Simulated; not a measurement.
# SnPd2Sc, PBE: a self-consistent calculation at fixed positions

Program: an electronic-structure code (development build), plane waves with its own PAW datasets. The cell matches entry 1523931 of the Crystallography Open Database, at 0.968 times its volume per atom.

## Input

Lengths are in Å, energies in eV and positions fractional. Keys for the starting density, mixing and convergence are left out.

```yaml
crystal:
  lattice:
    - [0.0, 3.21943187, 3.21943187]
    - [3.21943187, 0.0, 3.21943187]
    - [3.21943187, 3.21943187, 0.0]
  atoms:
    - { symbol: Sn, position: [0.5, 0.5, 0.5] }
    - { symbol: Pd, position: [0.25, 0.25, 0.25], spin: 1, spin_axis: [-0.90806, 0.41745, 0.03409] }
    - { symbol: Pd, position: [0.75, 0.75, 0.75], spin: 1, spin_axis: [-0.98687, -0.13633, 0.08658] }
    - { symbol: Sc, position: [0.0, 0.0, 0.0] }
kpoints:
  mp_grid: { grid: [5, 5, 5], shift: [0.0, 0.0, 0.0] }
magnetization:
  noncollinear: true
  spin_orbit: false
scf:
  occupations: { method: methfessel_paxton, width: 0.256 }
hamiltonian:
  pseudopotentials: { kind: paw }
  xc: pbe
basis:
  ecutwfc: 420
```

## Result

- Free energy: -22109.0100 eV per cell, -5527.2525 eV per atom (its zero depends on the PAW datasets)
- Energy extrapolated to zero smearing: -22109.0056 eV per cell
- Valence electrons: 61
- k-points at the start of the run: 10
- Spin: spinor wavefunctions, with every site's spin moment under 0.01 μB

Electrons near each atom are the smooth valence density's integral over a sphere (radii in Å: Sn 1.40, Pd 1.40, Sc 1.40). The spheres may overlap, only waves up to 11 Å⁻¹ are summed, and the values aren't ionic charges.

| Atom | Electrons |
|---|---|
| Sn 1 | 12.45 |
| Pd 2 | 17.46 |
| Pd 3 | 17.46 |
| Sc 4 | 9.70 |

Long-wave Fourier components of the smooth valence density, as its integral over the cell times exp(-iG·r), in electrons:

| h k l | d, Å | Re | Im |
|---|---|---|---|
| 0 1 0 | 3.717 | -2.17 | 0.00 |
| 1 0 0 | 3.717 | -2.17 | 0.00 |
| 0 0 1 | 3.717 | -2.17 | 0.00 |
| 1 1 1 | 3.717 | -2.17 | 0.00 |
| 1 1 0 | 3.219 | -9.29 | 0.00 |
| 0 1 1 | 3.219 | -9.29 | 0.00 |
| 1 0 1 | 3.219 | -9.29 | 0.00 |
| 1 -1 0 | 2.276 | 28.6 | 0.00 |
| 0 1 -1 | 2.276 | 28.6 | 0.00 |
| 1 0 -1 | 2.276 | 28.6 | 0.00 |
| 1 2 1 | 2.276 | 28.6 | 0.00 |
| 2 1 1 | 2.276 | 28.6 | 0.00 |
| 1 1 2 | 2.276 | 28.6 | 0.00 |
| 0 2 1 | 1.941 | -1.11 | 0.00 |

This state isn't known to be the ground state.
